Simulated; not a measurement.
# SrPt3Ni2, LDA with spin-orbit coupling: a self-consistent calculation at fixed positions

Program: an electronic-structure code (development build), plane waves with its own PAW datasets. The cell is a known structure type with other elements put in, then strained and with its atoms displaced. It was generated, and needn't be a real material.

## Input

Lengths are in Å, energies in eV and positions fractional. Keys for the starting density, mixing and convergence are left out.

```yaml
crystal:
  lattice:
    - [5.500496, -0.015399, -0.158332]
    - [-2.763584, 4.783008, 0.086734]
    - [-0.108872, 0.006009, 3.776705]
  atoms:
    - { symbol: Sr, position: [0.032111, 0.038379, 0.009022] }
    - { symbol: Pt, position: [0.468777, 0.966924, 0.486915] }
    - { symbol: Pt, position: [0.490927, 0.492682, 0.448479] }
    - { symbol: Pt, position: [0.053108, 0.529574, 0.55456] }
    - { symbol: Ni, position: [0.697862, 0.320206, 0.967042], spin: 2, spin_axis: [-0.02882, 0.00159, 0.99958] }
    - { symbol: Ni, position: [0.335233, 0.675471, 0.019297], spin: 2, spin_axis: [-0.02882, 0.00159, 0.99958] }
kpoints:
  mp_grid: { grid: [4, 4, 5], shift: [0.5, 0.5, 0.5] }
magnetization:
  noncollinear: true
  spin_orbit: true
scf:
  occupations: { method: fermi_dirac }
hamiltonian:
  pseudopotentials: { kind: paw_fr }
  xc: lda
basis:
  ecutwfc: 420
```

## Result

- Free energy: -51827.3847 eV per cell, -8637.8975 eV per atom (its zero depends on the PAW datasets)
- Energy extrapolated to zero smearing: -51827.2842 eV per cell
- Valence electrons: 100
- k-points at the start of the run: 80
- Spin: spinor wavefunctions, with every site's spin moment under 0.01 μB

Electrons near each atom are the smooth valence density's integral over a sphere (radii in Å: Sr 1.40, Pt 1.40, Ni 1.38). The spheres may overlap, only waves up to 11 Å⁻¹ are summed, and the values aren't ionic charges.

| Atom | Electrons |
|---|---|
| Sr 1 | 8.14 |
| Pt 2 | 17.37 |
| Pt 3 | 17.17 |
| Pt 4 | 17.48 |
| Ni 5 | 17.87 |
| Ni 6 | 18.76 |

Long-wave Fourier components of the smooth valence density, as its integral over the cell times exp(-iG·r), in electrons:

| h k l | d, Å | Re | Im |
|---|---|---|---|
| 0 1 0 | 4.775 | -21.8 | 3.12 |
| 1 -1 0 | 4.773 | -27.4 | 5.11 |
| 1 0 0 | 4.751 | -21.5 | -8.44 |
| 0 0 1 | 3.772 | -1.87 | 0.10 |
| 1 -1 -1 | 3.037 | -4.41 | 8.22 |
| 1 0 -1 | 3.026 | 7.98 | -1.36 |
| 0 1 1 | 2.964 | 5.58 | -6.38 |
| 0 1 -1 | 2.956 | -1.03 | -2.96 |
| 1 -1 1 | 2.888 | 0.89 | -6.73 |
| 1 0 1 | 2.887 | 0.84 | 13.1 |
| 1 -2 0 | 2.761 | 19.3 | 0.73 |
| 1 1 0 | 2.748 | 21.6 | -2.06 |
| 2 -1 0 | 2.747 | 19.5 | -0.46 |
| 0 2 0 | 2.388 | 11.9 | -0.77 |

This state isn't known to be the ground state.
